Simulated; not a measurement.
# SnCo3, BLYP: a self-consistent calculation at fixed positions

Program: an electronic-structure code (development build), plane waves with its own PAW datasets. The cell is a known structure type with other elements put in, then strained and with its atoms displaced. It was generated, and needn't be a real material.

## Input

Lengths are in Å, energies in eV and positions fractional. Keys for the starting density, mixing and convergence are left out.

```yaml
crystal:
  lattice:
    - [4.014957, 0.108249, 0.084743]
    - [0.108249, 3.837819, -0.031204]
    - [0.084743, -0.031204, 3.913593]
  atoms:
    - { symbol: Sn, position: [0.056525, 0.023556, 0.973342] }
    - { symbol: Co, position: [0.001829, 0.498476, 0.457986] }
    - { symbol: Co, position: [0.539431, 0.058499, 0.515053] }
    - { symbol: Co, position: [0.544928, 0.455029, 0.966989] }
kpoints:
  mp_grid: { grid: [5, 5, 5], shift: [0.0, 0.5, 0.5] }
magnetization:
  spin_polarized: false
scf:
  occupations: { method: fermi_dirac, width: 0.0208 }
  lower_state_search: "off"
hamiltonian:
  pseudopotentials: { kind: paw }
  xc: blyp
basis:
  ecutwfc: 420
```

## Result

- Free energy: -21441.5299 eV per cell, -5360.3825 eV per atom (its zero depends on the PAW datasets)
- Energy extrapolated to zero smearing: -21441.5241 eV per cell
- Valence electrons: 65
- k-points at the start of the run: 63
- Spin: not polarised

Electrons near each atom are the smooth valence density's integral over a sphere (radii in Å: Sn 1.40, Co 1.39). The spheres may overlap, only waves up to 11 Å⁻¹ are summed, and the values aren't ionic charges.

| Atom | Electrons |
|---|---|
| Sn 1 | 12.44 |
| Co 2 | 16.53 |
| Co 3 | 16.59 |
| Co 4 | 16.61 |

Long-wave Fourier components of the smooth valence density, as its integral over the cell times exp(-iG·r), in electrons:

| h k l | d, Å | Re | Im |
|---|---|---|---|
| 1 0 0 | 4.008 | -3.84 | 3.81 |
| 0 0 1 | 3.910 | -4.14 | 2.21 |
| 0 1 0 | 3.833 | -4.77 | -10.6 |
| 1 0 1 | 2.862 | -4.91 | -7.79 |
| 1 1 0 | 2.850 | -3.18 | 3.37 |
| 0 1 -1 | 2.762 | -4.76 | -3.07 |
| 1 0 -1 | 2.740 | -3.76 | 3.37 |
| 0 1 1 | 2.713 | -2.26 | 3.09 |
| 1 -1 0 | 2.696 | -6.43 | -9.10 |
| 1 1 1 | 2.323 | 35.0 | -4.06 |
| 1 1 -1 | 2.284 | 34.7 | -14.1 |
| 1 -1 1 | 2.264 | 36.8 | -1.16 |
| 1 -1 -1 | 2.178 | 32.6 | -9.99 |
| 2 0 0 | 2.004 | 30.1 | -13.3 |

This state isn't known to be the ground state.
